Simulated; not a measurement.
# Pd4O4, a composed functional: a self-consistent calculation at fixed positions

Program: an electronic-structure code (development build), plane waves with its own PAW datasets. The cell is strained, with displaced atoms. It was generated, and needn't be a real material.

## Input

Lengths are in Å, energies in eV and positions fractional. Keys for the starting density, mixing and convergence are left out.

```yaml
crystal:
  lattice:
    - [5.852622, 2.954341, 0.084111]
    - [0.015796, 5.877089, 0.038205]
    - [2.978703, 0.041009, 5.143625]
  atoms:
    - { symbol: Pd, position: [0.07282, 0.971224, 0.971684] }
    - { symbol: Pd, position: [0.002576, 0.5093, 0.968533] }
    - { symbol: Pd, position: [0.508243, 0.258886, 0.992904] }
    - { symbol: Pd, position: [0.528953, 0.741285, 0.007119] }
    - { symbol: O, position: [0.971543, 0.264396, 0.484307] }
    - { symbol: O, position: [0.988356, 0.786361, 0.491493] }
    - { symbol: O, position: [0.579748, 0.966243, 0.452076] }
    - { symbol: O, position: [0.459242, 0.513728, 0.540158] }
kpoints:
  mp_grid: { grid: [4, 4, 4], shift: [0.5, 0.0, 0.0] }
magnetization:
  spin_polarized: false
scf:
  occupations: { method: fermi_dirac }
  lower_state_search: "off"
hamiltonian:
  pseudopotentials: { kind: paw }
  xc: { exchange: r2scan, correlation: pbesol }
basis:
  ecutwfc: 500
```

## Result

- Free energy: -30225.8032 eV per cell, -3778.2254 eV per atom (its zero depends on the PAW datasets)
- Energy extrapolated to zero smearing: -30225.4438 eV per cell
- Valence electrons: 96
- k-points at the start of the run: 32
- Spin: not polarised

Electrons near each atom are the smooth valence density's integral over a sphere (radii in Å: Pd 1.40, O 0.95). The spheres may overlap, only waves up to 11 Å⁻¹ are summed, and the values aren't ionic charges.

| Atom | Electrons |
|---|---|
| Pd 1 | 16.73 |
| Pd 2 | 16.76 |
| Pd 3 | 16.71 |
| Pd 4 | 16.80 |
| O 5 | 5.15 |
| O 6 | 5.13 |
| O 7 | 5.15 |
| O 8 | 5.16 |

Long-wave Fourier components of the smooth valence density, as the integral over the cell of the density times exp(-iG·r), in electrons:

| h k l | d, Å | Re | Im |
|---|---|---|---|
| 1 0 1 | 5.122 | -0.31 | -1.20 |
| 0 0 1 | 5.110 | 38.8 | 4.59 |
| 0 1 0 | 5.077 | -1.29 | 5.11 |
| 1 1 0 | 5.069 | 0.64 | -0.59 |
| 1 0 0 | 5.025 | -0.57 | -0.80 |
| 1 1 1 | 4.208 | -2.95 | -2.51 |
| 0 1 -1 | 4.150 | -2.85 | 5.07 |
| 2 1 1 | 3.227 | -0.25 | -5.84 |
| 0 1 1 | 3.225 | -1.41 | -0.99 |
| 1 -1 1 | 3.205 | 2.77 | -11.0 |
| 1 1 -1 | 3.195 | -1.24 | -6.40 |
| 1 0 2 | 2.972 | -0.73 | 8.72 |
| 1 2 0 | 2.938 | 28.6 | -3.72 |
| 2 0 1 | 2.922 | 25.9 | -12.0 |

This state isn't known to be the ground state.
